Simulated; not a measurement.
# RbIr, PBE: a self-consistent calculation at fixed positions

Program: an electronic-structure code (development build), plane waves with its own PAW datasets. The cell is a known structure type with other elements put in, at an estimated volume. It was generated, and needn't be a real material.

## Input

Lengths are in Å, energies in eV and positions fractional. Keys for the starting density, mixing and convergence are left out.

```yaml
crystal:
  lattice:
    - [0.0, 3.20084489, 3.20084489]
    - [3.20084489, 0.0, 3.20084489]
    - [3.20084489, 3.20084489, 0.0]
  atoms:
    - { symbol: Rb, position: [0.0, 0.0, 0.0] }
    - { symbol: Ir, position: [0.5, 0.5, 0.5] }
kpoints:
  mp_grid: { grid: [5, 5, 5], shift: [0.0, 0.0, 0.0] }
magnetization:
  spin_polarized: false
scf:
  occupations: { method: fermi_dirac }
  lower_state_search: "off"
hamiltonian:
  pseudopotentials: { kind: paw }
  xc: pbe
basis:
  ecutwfc: 420
```

## Result

- Free energy: -15197.8620 eV per cell, -7598.9310 eV per atom (its zero depends on the PAW datasets)
- Energy extrapolated to zero smearing: -15197.7101 eV per cell
- Valence electrons: 26
- k-points at the start of the run: 10
- Spin: not polarised

Electrons near each atom are the smooth valence density's integral over a sphere (radii in Å: Rb 1.40, Ir 1.40). The spheres may overlap, only waves up to 11 Å⁻¹ are summed, and the values aren't ionic charges.

| Atom | Electrons |
|---|---|
| Rb 1 | 7.53 |
| Ir 2 | 15.56 |

Long-wave Fourier components of the smooth valence density, as its integral over the cell times exp(-iG·r), in electrons:

| h k l | d, Å | Re | Im |
|---|---|---|---|
| 0 1 0 | 3.696 | -6.62 | 0.00 |
| 1 0 0 | 3.696 | -6.62 | 0.00 |
| 0 0 1 | 3.696 | -6.62 | 0.00 |
| 1 1 1 | 3.696 | -6.62 | 0.00 |
| 0 1 1 | 3.201 | 15.1 | 0.00 |
| 1 0 1 | 3.201 | 15.1 | 0.00 |
| 1 1 0 | 3.201 | 15.1 | 0.00 |
| 1 2 1 | 2.263 | 9.62 | 0.00 |
| 2 1 1 | 2.263 | 9.62 | 0.00 |
| 0 1 -1 | 2.263 | 9.62 | 0.00 |
| 1 0 -1 | 2.263 | 9.62 | 0.00 |
| 1 1 2 | 2.263 | 9.62 | 0.00 |
| 1 -1 0 | 2.263 | 9.62 | 0.00 |
| 1 2 0 | 1.930 | -3.75 | 0.00 |

This state isn't known to be the ground state.
